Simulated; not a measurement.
# Ba2O5NaOs, r2SCAN: a self-consistent calculation at fixed positions

Program: an electronic-structure code (development build), plane waves with its own PAW datasets. The cell is a crystal's, with a point defect. It was generated, and needn't be a real material.

## Input

Lengths are in Å, energies in eV and positions fractional. Keys for the starting density, mixing and convergence are left out.

```yaml
crystal:
  lattice:
    - [0.019897, 4.260741, 4.254537]
    - [4.252413, 0.017782, 4.256652]
    - [4.253396, 4.263839, 0.016799]
  atoms:
    - { symbol: Ba, position: [0.277058, 0.243707, 0.228815] }
    - { symbol: Ba, position: [0.75652, 0.773109, 0.686668] }
    - { symbol: O, position: [0.797866, 0.21372, 0.226345] }
    - { symbol: O, position: [0.246963, 0.771638, 0.229304] }
    - { symbol: O, position: [0.174742, 0.777107, 0.792441] }
    - { symbol: O, position: [0.766232, 0.203594, 0.800484] }
    - { symbol: O, position: [0.787372, 0.771505, 0.257935] }
    - { symbol: Na, position: [0.506143, 0.510454, 0.466642] }
    - { symbol: Os, position: [0.980022, 0.017472, 0.966583] }
kpoints:
  mp_grid: { grid: [4, 4, 4], shift: [0.5, 0.5, 0.5] }
magnetization:
  spin_polarized: false
scf:
  occupations: { method: cold, width: 0.0363 }
  lower_state_search: "off"
hamiltonian:
  pseudopotentials: { kind: paw }
  xc: r2scan
basis:
  ecutwfc: 500
```

## Result

- Free energy: -27660.6283 eV per cell, -3073.4031 eV per atom (its zero depends on the PAW datasets)
- Energy extrapolated to zero smearing: -27660.6271 eV per cell
- Valence electrons: 75
- k-points at the start of the run: 32
- Spin: not polarised

Electrons near each atom are the smooth valence density's integral over a sphere (radii in Å: Ba 1.40, O 0.95, Na 1.40, Os 1.40). The spheres may overlap, only waves up to 11 Å⁻¹ are summed, and the values aren't ionic charges.

| Atom | Electrons |
|---|---|
| Ba 1 | 7.32 |
| Ba 2 | 7.37 |
| O 3 | 5.68 |
| O 4 | 5.61 |
| O 5 | 5.78 |
| O 6 | 5.99 |
| O 7 | 5.71 |
| Na 8 | 8.51 |
| Os 9 | 16.39 |

Long-wave Fourier components of the smooth valence density, as its integral over the cell times exp(-iG·r), in electrons:

| h k l | d, Å | Re | Im |
|---|---|---|---|
| 1 1 1 | 4.926 | 8.90 | 6.69 |
| 0 0 1 | 4.900 | 7.37 | -5.72 |
| 0 1 0 | 4.899 | 11.0 | 5.07 |
| 1 0 0 | 4.895 | 9.79 | 7.46 |
| 1 0 1 | 4.253 | 13.0 | 3.47 |
| 1 1 0 | 4.247 | 23.9 | 4.44 |
| 0 1 1 | 4.243 | 14.2 | -0.95 |
| 1 1 2 | 3.011 | 7.27 | 7.54 |
| 2 1 1 | 3.011 | 17.5 | 8.29 |
| 1 2 1 | 3.008 | 18.6 | 3.37 |
| 0 1 -1 | 3.000 | 17.6 | -7.09 |
| 1 -1 0 | 2.997 | 10.3 | 2.05 |
| 1 0 -1 | 2.995 | 18.5 | -4.77 |
| 2 1 2 | 2.571 | -2.46 | 5.41 |

This state isn't known to be the ground state.
